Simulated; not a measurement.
# Li3PrCu2, r2SCAN +U: a self-consistent calculation at fixed positions

Program: an electronic-structure code (development build), plane waves with its own PAW datasets. The cell is a known structure type with other elements put in, at an estimated volume. It was generated, and needn't be a real material.

## Input

Lengths are in Å, energies in eV and positions fractional. Keys for the starting density, mixing and convergence are left out.

```yaml
crystal:
  lattice:
    - [2.10313992, 3.6427406, 0.0]
    - [-2.10313992, 3.6427406, 0.0]
    - [0.0, 0.0, 6.67449315]
  atoms:
    - { symbol: Li, position: [0.3333, 0.3334, 0.648] }
    - { symbol: Li, position: [0.6667, 0.6666, 0.352] }
    - { symbol: Li, position: [0.0, 0.0, 0.5] }
    - { symbol: Pr, position: [0.0, 0.0, 0.0] }
    - { symbol: Cu, position: [0.3333, 0.3334, 0.24792] }
    - { symbol: Cu, position: [0.6667, 0.6666, 0.75208] }
kpoints:
  mp_grid: { grid: [5, 5, 3], shift: [0.0, 0.0, 0.0] }
magnetization:
  spin_polarized: true
scf:
  occupations: { method: fermi_dirac }
hamiltonian:
  pseudopotentials: { kind: paw }
  xc: r2scan
  hubbard:
    projectors: all-electron-ortho-atomic
    sites:
      - { species: Cu, l: d, u_eff: 5.82 }
      - { species: Pr, l: f, u_eff: 2.91 }
basis:
  ecutwfc: 500
```

## Result

- Free energy: -20824.9058 eV per cell, -3470.8176 eV per atom (its zero depends on the PAW datasets)
- Energy extrapolated to zero smearing: -20824.8570 eV per cell
- Valence electrons: 60
- k-points at the start of the run: 38 (the crystal's symmetry wasn't imposed)
- Spin: collinear
- Total spin moment of the cell: about 2.3 μB

Electrons near each atom are the smooth valence density's integral over a sphere (radii in Å: Li 1.40, Pr 1.40, Cu 1.40). The spheres may overlap, only waves up to 11 Å⁻¹ are summed, and the values aren't ionic charges. The spin moments are the program's own, from other spheres that don't overlap.

| Atom | Electrons | Spin moment, μB |
|---|---|---|
| Li 1 | 2.93 | 0.00 |
| Li 2 | 2.93 | 0.00 |
| Li 3 | 2.70 | 0.01 |
| Pr 4 | 10.33 | 2.05 |
| Cu 5 | 18.58 | 0.01 |
| Cu 6 | 18.58 | 0.01 |

Long-wave Fourier components of the smooth valence density, as its integral over the cell times exp(-iG·r), in electrons:

| h k l | d, Å | Re | Im |
|---|---|---|---|
| 0 0 1 | 6.675 | 5.35 | 0.00 |
| 0 1 0 | 3.643 | -8.84 | 0.00 |
| 1 0 0 | 3.643 | -8.82 | 0.00 |
| 1 1 0 | 3.643 | -8.83 | 0.00 |
| 0 0 2 | 3.337 | -23.4 | 0.00 |
| 0 1 1 | 3.197 | -18.3 | 0.00 |
| 0 1 -1 | 3.197 | 28.4 | 0.00 |
| 1 0 1 | 3.197 | -18.3 | 0.00 |
| 1 0 -1 | 3.197 | 28.4 | 0.00 |
| 1 1 1 | 3.197 | 28.4 | 0.00 |
| 1 1 -1 | 3.197 | -18.3 | 0.00 |
| 0 1 2 | 2.461 | 16.0 | 0.00 |
| 0 1 -2 | 2.461 | 22.6 | 0.00 |
| 1 0 2 | 2.461 | 16.0 | 0.00 |

This state isn't known to be the ground state. An open f shell has many self-consistent states, and a run often ends in a higher one.
